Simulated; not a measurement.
# SeH2, PBE: a self-consistent calculation at fixed positions

Program: an electronic-structure code (development build), plane waves with its own PAW datasets. The system is an isolated atom, molecule or cluster in a periodic box.

## Input

Lengths are in Å, energies in eV and positions fractional. Keys for the starting density, mixing and convergence are left out.

```yaml
crystal:
  lattice:
    - [11.198732, 0.0, 0.0]
    - [0.0, 13.285712, 0.0]
    - [0.0, 0.0, 12.049959]
  atoms:
    - { symbol: Se, position: [0.488632127, 0.511504418, 0.545885602] }
    - { symbol: H, position: [0.511367873, 0.411875544, 0.492340345] }
    - { symbol: H, position: [0.497042101, 0.588124456, 0.454114398] }
kpoints:
  mp_grid: { grid: [1, 1, 1], shift: [0.0, 0.0, 0.0] }
magnetization:
  spin_polarized: false
scf:
  occupations: { method: fermi_dirac }
  lower_state_search: "off"
hamiltonian:
  pseudopotentials: { kind: paw }
  xc: pbe
basis:
  ecutwfc: 420
```

## Result

- Free energy: -5500.5177 eV per cell, -1833.5059 eV per atom (its zero depends on the PAW datasets)
- Energy extrapolated to zero smearing: -5500.5177 eV per cell
- Valence electrons: 18
- k-points at the start of the run: 1
- Spin: not polarised

Electrons near each atom are the smooth valence density's integral over a sphere (radii in Å: Se 1.40, H 0.66). The spheres may overlap, only waves up to 11 Å⁻¹ are summed, and the values aren't ionic charges.

| Atom | Electrons |
|---|---|
| Se 1 | 15.21 |
| H 2 | 0.68 |
| H 3 | 0.67 |

Long-wave Fourier components of the smooth valence density, as its integral over the cell times exp(-iG·r), in electrons:

| h k l | d, Å | Re | Im |
|---|---|---|---|
| 0 1 0 | 13.286 | -17.3 | 1.14 |
| 0 0 1 | 12.050 | -16.8 | 4.16 |
| 1 0 0 | 11.199 | -17.3 | -1.06 |
| 0 1 1 | 8.926 | 15.9 | -5.13 |
| 0 1 -1 | 8.926 | 16.4 | 3.05 |
| 1 1 0 | 8.563 | 16.7 | -0.05 |
| 1 -1 0 | 8.563 | 16.5 | 2.14 |
| 1 0 1 | 8.203 | 16.4 | -3.00 |
| 1 0 -1 | 8.203 | 15.9 | 4.99 |
| 1 1 1 | 6.980 | -15.7 | 3.98 |
| 1 1 -1 | 6.980 | -15.6 | -3.93 |
| 1 -1 1 | 6.980 | -15.9 | 1.95 |
| 1 -1 -1 | 6.980 | -14.9 | -5.90 |
| 0 2 0 | 6.643 | 15.4 | -2.13 |

This state isn't known to be the ground state.
